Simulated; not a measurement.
# Yb2Au2P2, PBE0: a self-consistent calculation at fixed positions

Program: an electronic-structure code (development build), plane waves with its own PAW datasets. The cell is a known structure type with other elements put in, then strained and with its atoms displaced. It was generated, and needn't be a real material.

## Input

Lengths are in Å, energies in eV and positions fractional. Keys for the starting density, mixing and convergence are left out.

```yaml
crystal:
  lattice:
    - [4.165983, -0.002007, 0.028186]
    - [-2.084729, 3.595299, -0.012584]
    - [0.050617, 0.003128, 7.498456]
  atoms:
    - { symbol: Yb, position: [0.004726, 0.991829, 0.247816] }
    - { symbol: Yb, position: [0.004393, 0.00071, 0.745396] }
    - { symbol: Au, position: [0.357938, 0.668016, 0.044915] }
    - { symbol: Au, position: [0.681776, 0.336131, 0.550359] }
    - { symbol: P, position: [0.298873, 0.641041, 0.482446] }
    - { symbol: P, position: [0.674036, 0.336985, 0.978825] }
kpoints:
  mp_grid: { grid: [3, 3, 1], shift: [0, 0, 0] }
magnetization:
  spin_polarized: false
scf:
  occupations: { method: fermi_dirac }
hamiltonian:
  pseudopotentials: { kind: paw }
  xc: pbe0
basis:
  ecutwfc: 420
```

## Result

The hybrid ran on the mesh above. Its free energy and density were then corrected to a 5×5×3 mesh, by adding the change that a PBE run showed between the two meshes.

- Free energy: -55399.2109 eV per cell, -9233.2018 eV per atom (its zero depends on the PAW datasets)
- Valence electrons: 96
- k-points at the start of the run: 5
- Spin: not polarised

Electrons near each atom are the smooth valence density's integral over a sphere (radii in Å: Yb 1.40, Au 1.40, P 1.39). The spheres may overlap, only waves up to 11 Å⁻¹ are summed, and the values aren't ionic charges.

| Atom | Electrons |
|---|---|
| Yb 1 | 22.23 |
| Yb 2 | 22.26 |
| Au 3 | 18.19 |
| Au 4 | 18.22 |
| P 5 | 4.89 |
| P 6 | 4.83 |

Long-wave Fourier components of the smooth valence density, as its integral over the cell times exp(-iG·r), in electrons:

| h k l | d, Å | Re | Im |
|---|---|---|---|
| 0 0 1 | 7.498 | -0.18 | 0.66 |
| 0 0 2 | 3.749 | -9.19 | -15.9 |
| 1 -1 0 | 3.606 | 21.1 | -0.51 |
| 1 0 0 | 3.603 | 20.4 | 0.56 |
| 0 1 0 | 3.594 | 19.8 | 0.84 |
| 1 -1 1 | 3.264 | 8.07 | 16.6 |
| 1 0 1 | 3.263 | -10.1 | -15.8 |
| 0 1 1 | 3.242 | 7.98 | 17.0 |
| 0 1 -1 | 3.240 | -7.59 | 17.5 |
| 1 -1 -1 | 3.235 | -3.82 | 18.3 |
| 1 0 -1 | 3.232 | 3.62 | -16.7 |
| 1 -1 2 | 2.614 | -39.2 | 6.57 |
| 1 0 2 | 2.614 | -38.8 | 5.91 |
| 0 1 2 | 2.596 | -40.2 | 3.75 |

This state isn't known to be the ground state.
